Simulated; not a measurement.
# KAuF6, PBE: a self-consistent calculation at fixed positions

Program: an electronic-structure code (development build), plane waves with its own PAW datasets. The cell is a slab in vacuum. It was generated, and needn't be a real material.

## Input

Lengths are in Å, energies in eV and positions fractional. Keys for the starting density, mixing and convergence are left out.

```yaml
crystal:
  lattice:
    - [5.008729, 0.0, 0.0]
    - [-0.728684, 5.024517, 0.0]
    - [0.0, 0.0, 22.08829155]
  atoms:
    - { symbol: K, position: [0.432009, 0.436378, 0.46507482] }
    - { symbol: Au, position: [0.838207, 0.867629, 0.56939487] }
    - { symbol: F, position: [0.904245, 0.292062, 0.40710604] }
    - { symbol: F, position: [0.299702, 0.976778, 0.42126586] }
    - { symbol: F, position: [0.113918, 0.131197, 0.56496149] }
    - { symbol: F, position: [0.556366, 0.917749, 0.50621025] }
    - { symbol: F, position: [0.994235, 0.63294, 0.5090447] }
    - { symbol: F, position: [0.54352, 0.544602, 0.59289396] }
kpoints:
  mp_grid: { grid: [4, 4, 1], shift: [0.5, 0.5, 0.0] }
magnetization:
  spin_polarized: false
scf:
  occupations: { method: fermi_dirac }
hamiltonian:
  pseudopotentials: { kind: paw }
  xc: pbe
basis:
  ecutwfc: 420
```

## Result

- Free energy: -19527.1501 eV per cell, -2440.8938 eV per atom (its zero depends on the PAW datasets)
- Energy extrapolated to zero smearing: -19526.9790 eV per cell
- Valence electrons: 70
- k-points at the start of the run: 8
- Spin: not polarised

Electrons near each atom are the smooth valence density's integral over a sphere (radii in Å: K 1.40, Au 1.40, F 0.96). The spheres may overlap, only waves up to 11 Å⁻¹ are summed, and the values aren't ionic charges.

| Atom | Electrons |
|---|---|
| K 1 | 7.83 |
| Au 2 | 18.07 |
| F 3 | 6.39 |
| F 4 | 6.40 |
| F 5 | 6.73 |
| F 6 | 6.57 |
| F 7 | 6.57 |
| F 8 | 6.58 |

Long-wave Fourier components of the smooth valence density, as its integral over the cell times exp(-iG·r), in electrons:

| h k l | d, Å | Re | Im |
|---|---|---|---|
| 0 0 1 | 22.088 | -63.8 | 6.01 |
| 0 0 2 | 11.044 | 46.9 | -10.7 |
| 0 0 3 | 7.363 | -24.5 | 13.2 |
| 0 0 4 | 5.522 | 2.66 | -13.2 |
| 0 1 0 | 5.024 | 7.95 | 8.40 |
| 1 0 0 | 4.957 | 4.05 | 7.64 |
| 0 1 1 | 4.899 | -15.1 | -6.55 |
| 0 1 -1 | 4.899 | 0.50 | -10.1 |
| 1 0 1 | 4.837 | -9.74 | -5.32 |
| 1 0 -1 | 4.837 | 2.87 | -7.91 |
| 0 1 2 | 4.574 | 18.8 | 4.26 |
| 0 1 -2 | 4.574 | -7.92 | 11.9 |
| 1 0 2 | 4.522 | 12.9 | 0.59 |
| 1 0 -2 | 4.522 | -9.48 | 7.28 |

This state isn't known to be the ground state.
